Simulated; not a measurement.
# Cs2Pb2F6, r2SCAN: a self-consistent calculation at fixed positions

Program: an electronic-structure code (development build), plane waves with its own PAW datasets. The cell is strained, with displaced atoms. It was generated, and needn't be a real material.

## Input

Lengths are in Å, energies in eV and positions fractional. Keys for the starting density, mixing and convergence are left out.

```yaml
crystal:
  lattice:
    - [3.431112, 1.932794, 5.429947]
    - [-3.444176, 1.863124, 5.463912]
    - [-0.066869, -4.119147, 5.565871]
  atoms:
    - { symbol: Cs, position: [0.258821, 0.225011, 0.249625] }
    - { symbol: Cs, position: [0.746742, 0.742899, 0.761547] }
    - { symbol: Pb, position: [0.997918, 0.977527, 0.997241] }
    - { symbol: Pb, position: [0.478199, 0.506359, 0.48207] }
    - { symbol: F, position: [0.784546, 0.695481, 0.265879] }
    - { symbol: F, position: [0.28228, 0.759486, 0.683535] }
    - { symbol: F, position: [0.66557, 0.296766, 0.782353] }
    - { symbol: F, position: [0.798758, 0.16724, 0.278167] }
    - { symbol: F, position: [0.202497, 0.27117, 0.765282] }
    - { symbol: F, position: [0.267137, 0.806849, 0.179594] }
kpoints:
  mp_grid: { grid: [3, 3, 3], shift: [0.5, 0.0, 0.5] }
magnetization:
  spin_polarized: false
scf:
  occupations: { method: fermi_dirac }
  lower_state_search: "off"
hamiltonian:
  pseudopotentials: { kind: paw }
  xc: r2scan
basis:
  ecutwfc: 500
```

## Result

- Free energy: -40081.5249 eV per cell, -4008.1525 eV per atom (its zero depends on the PAW datasets)
- Energy extrapolated to zero smearing: -40081.5249 eV per cell
- Valence electrons: 88
- k-points at the start of the run: 14
- Spin: not polarised

Electrons near each atom are the smooth valence density's integral over a sphere (radii in Å: Cs 1.40, Pb 1.40, F 0.96). The spheres may overlap, only waves up to 11 Å⁻¹ are summed, and the values aren't ionic charges.

| Atom | Electrons |
|---|---|
| Cs 1 | 6.67 |
| Cs 2 | 6.67 |
| Pb 3 | 11.83 |
| Pb 4 | 11.80 |
| F 5 | 6.70 |
| F 6 | 6.71 |
| F 7 | 6.69 |
| F 8 | 6.69 |
| F 9 | 6.70 |
| F 10 | 6.72 |

Long-wave Fourier components of the smooth valence density, as the integral over the cell of the density times exp(-iG·r), in electrons:

| h k l | d, Å | Re | Im |
|---|---|---|---|
| 0 0 1 | 5.720 | 0.85 | -1.01 |
| 1 0 0 | 5.603 | -0.40 | -2.21 |
| 0 1 0 | 5.548 | 1.59 | 2.37 |
| 1 1 1 | 5.483 | -1.48 | -0.48 |
| 0 1 1 | 4.923 | 22.3 | -5.25 |
| 1 0 1 | 4.830 | 21.8 | -3.07 |
| 1 1 0 | 4.766 | 21.5 | -1.89 |
| 1 0 -1 | 3.493 | 12.1 | 3.78 |
| 1 1 2 | 3.458 | 13.6 | 0.17 |
| 1 -1 0 | 3.437 | 15.0 | -1.78 |
| 0 1 -1 | 3.433 | 12.7 | 4.29 |
| 1 2 1 | 3.359 | 12.1 | -3.95 |
| 2 1 1 | 3.353 | 12.7 | -0.54 |
| 0 1 2 | 2.999 | 11.2 | 0.67 |

This state isn't known to be the ground state.
